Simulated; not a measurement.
# Fe2V2O8, PBE: a self-consistent calculation at fixed positions

Program: an electronic-structure code (development build), plane waves with its own PAW datasets. The cell is disordered. It was generated, and needn't be a real material.

## Input

Lengths are in Å, energies in eV and positions fractional. Keys for the starting density, mixing and convergence are left out.

```yaml
crystal:
  lattice:
    - [4.734643, 3.623284, 1.246693]
    - [-1.440177, 4.531525, 0.840414]
    - [-0.160217, -0.231858, 5.652473]
  atoms:
    - { symbol: Fe, position: [0.857781, 0.830416, 0.38348] }
    - { symbol: Fe, position: [0.223614, 0.000252, 0.474987] }
    - { symbol: V, position: [0.520517, 0.225192, 0.066057] }
    - { symbol: V, position: [0.603717, 0.423393, 0.529698] }
    - { symbol: O, position: [0.928887, 0.326247, 0.767842] }
    - { symbol: O, position: [0.044441, 0.391147, 0.189093] }
    - { symbol: O, position: [0.219168, 0.483523, 0.425879] }
    - { symbol: O, position: [0.244209, 0.268539, 0.779135] }
    - { symbol: O, position: [0.787002, 0.63016, 0.976781] }
    - { symbol: O, position: [0.899408, 0.927551, 0.794166] }
    - { symbol: O, position: [0.010621, 0.077717, 0.04937] }
    - { symbol: O, position: [0.543502, 0.942791, 0.698629] }
kpoints:
  mp_grid: { grid: [3, 4, 3], shift: [0.0, 0.0, 0.5] }
magnetization:
  spin_polarized: false
scf:
  occupations: { method: cold, width: 0.0116 }
  lower_state_search: "off"
hamiltonian:
  pseudopotentials: { kind: paw }
  xc: pbe
basis:
  ecutwfc: 420
```

## Result

- Free energy: -19291.5138 eV per cell, -1607.6262 eV per atom (its zero depends on the PAW datasets)
- Energy extrapolated to zero smearing: -19291.5140 eV per cell
- Valence electrons: 106
- k-points at the start of the run: 19
- Spin: not polarised

Electrons near each atom are the smooth valence density's integral over a sphere (radii in Å: Fe 1.40, V 1.40, O 0.95). The spheres may overlap, only waves up to 11 Å⁻¹ are summed, and the values aren't ionic charges.

| Atom | Electrons |
|---|---|
| Fe 1 | 15.10 |
| Fe 2 | 15.00 |
| V 3 | 11.40 |
| V 4 | 11.51 |
| O 5 | 5.31 |
| O 6 | 5.29 |
| O 7 | 5.38 |
| O 8 | 5.30 |
| O 9 | 5.25 |
| O 10 | 5.28 |
| O 11 | 5.28 |
| O 12 | 5.34 |

Long-wave Fourier components of the smooth valence density, as the integral over the cell of the density times exp(-iG·r), in electrons:

| h k l | d, Å | Re | Im |
|---|---|---|---|
| 1 0 0 | 5.640 | 8.80 | 4.84 |
| 0 0 1 | 5.564 | -16.3 | -1.35 |
| 0 1 0 | 4.481 | 10.9 | -11.0 |
| 1 1 0 | 4.313 | -7.58 | 4.67 |
| 1 0 1 | 4.210 | -0.77 | 2.89 |
| 1 0 -1 | 3.751 | 2.01 | 13.7 |
| 1 1 1 | 3.748 | 3.30 | 5.05 |
| 0 1 1 | 3.662 | 1.04 | -11.5 |
| 0 1 -1 | 3.340 | -9.40 | -13.5 |
| 1 1 -1 | 3.148 | -16.0 | 4.12 |
| 1 -1 0 | 3.033 | 19.2 | -15.9 |
| 2 1 0 | 2.880 | -17.7 | -3.62 |
| 2 0 0 | 2.820 | 0.13 | -0.44 |
| 0 0 2 | 2.782 | 16.1 | 7.01 |

This state isn't known to be the ground state. Spin polarisation was switched off, and a magnetic state may lie much lower.
